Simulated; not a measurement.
# DyV2O8K3, PBE: a self-consistent calculation at fixed positions

Program: an electronic-structure code (development build), plane waves with its own PAW datasets. The cell is strained, with displaced atoms. It was generated, and needn't be a real material.

## Input

Lengths are in Å, energies in eV and positions fractional. Keys for the starting density, mixing and convergence are left out.

```yaml
crystal:
  lattice:
    - [5.82877342, 0.01932343, -0.00719952]
    - [-2.89765211, 5.03202522, -0.04020167]
    - [-0.00927717, -0.06517328, 7.5684283]
  atoms:
    - { symbol: Dy, position: [0.99790154, 0.0087432, 0.50308803] }
    - { symbol: V, position: [0.66562438, 0.33777107, 0.76469386] }
    - { symbol: V, position: [0.32836709, 0.66168539, 0.25174212] }
    - { symbol: O, position: [0.65239609, 0.32178349, 0.95645853] }
    - { symbol: O, position: [0.35318007, 0.67919077, 0.0269557] }
    - { symbol: O, position: [0.34876623, 0.16714392, 0.67512256] }
    - { symbol: O, position: [0.82387228, 0.16128254, 0.67361643] }
    - { symbol: O, position: [0.81555128, 0.67524426, 0.67421256] }
    - { symbol: O, position: [0.19428198, 0.36060303, 0.31950066] }
    - { symbol: O, position: [0.16345104, 0.82449977, 0.33692365] }
    - { symbol: O, position: [0.66659073, 0.8328662, 0.3227656] }
    - { symbol: K, position: [0.67259486, 0.33245092, 0.28094657] }
    - { symbol: K, position: [0.34854253, 0.66135319, 0.70396524] }
    - { symbol: K, position: [0.0051529, 0.01312055, 0.99934875] }
kpoints:
  mp_grid: { grid: [4, 4, 3], shift: [0.0, 0.5, 0.0] }
magnetization:
  spin_polarized: false
scf:
  occupations: { method: fermi_dirac }
  lower_state_search: "off"
hamiltonian:
  pseudopotentials: { kind: paw }
  xc: pbe
basis:
  ecutwfc: 420
```

## Result

- Free energy: -25592.5143 eV per cell, -1828.0367 eV per atom (its zero depends on the PAW datasets)
- Energy extrapolated to zero smearing: -25592.0947 eV per cell
- Valence electrons: 121
- k-points at the start of the run: 24
- Spin: not polarised

Electrons near each atom are the smooth valence density's integral over a sphere (radii in Å: Dy 1.40, V 1.40, O 0.95, K 1.40). The spheres may overlap, only waves up to 11 Å⁻¹ are summed, and the values aren't ionic charges.

| Atom | Electrons |
|---|---|
| Dy 1 | 18.29 |
| V 2 | 15.32 |
| V 3 | 14.88 |
| O 4 | 6.04 |
| O 5 | 5.66 |
| O 6 | 5.73 |
| O 7 | 5.72 |
| O 8 | 5.69 |
| O 9 | 5.83 |
| O 10 | 5.72 |
| O 11 | 5.71 |
| K 12 | 7.88 |
| K 13 | 7.90 |
| K 14 | 7.81 |

Long-wave Fourier components of the smooth valence density, as its integral over the cell times exp(-iG·r), in electrons:

| h k l | d, Å | Re | Im |
|---|---|---|---|
| 0 0 1 | 7.568 | -17.8 | 0.86 |
| 1 0 0 | 5.061 | 2.57 | 0.76 |
| 0 1 0 | 5.041 | 5.16 | -0.52 |
| 1 -1 0 | 5.032 | 6.95 | 2.27 |
| 0 1 -1 | 4.229 | -31.1 | -2.99 |
| 1 0 -1 | 4.228 | 2.05 | 1.98 |
| 1 -1 1 | 4.203 | 1.81 | -0.13 |
| 1 0 1 | 4.186 | -32.8 | -0.50 |
| 1 -1 -1 | 4.177 | -31.3 | -3.13 |
| 0 1 1 | 4.162 | 2.08 | -0.27 |
| 0 0 2 | 3.784 | -17.3 | 1.30 |
| 0 1 -2 | 3.052 | 23.9 | 1.71 |
| 1 0 -2 | 3.046 | 25.2 | -0.61 |
| 1 -1 2 | 3.034 | 25.9 | -1.47 |

This state isn't known to be the ground state.
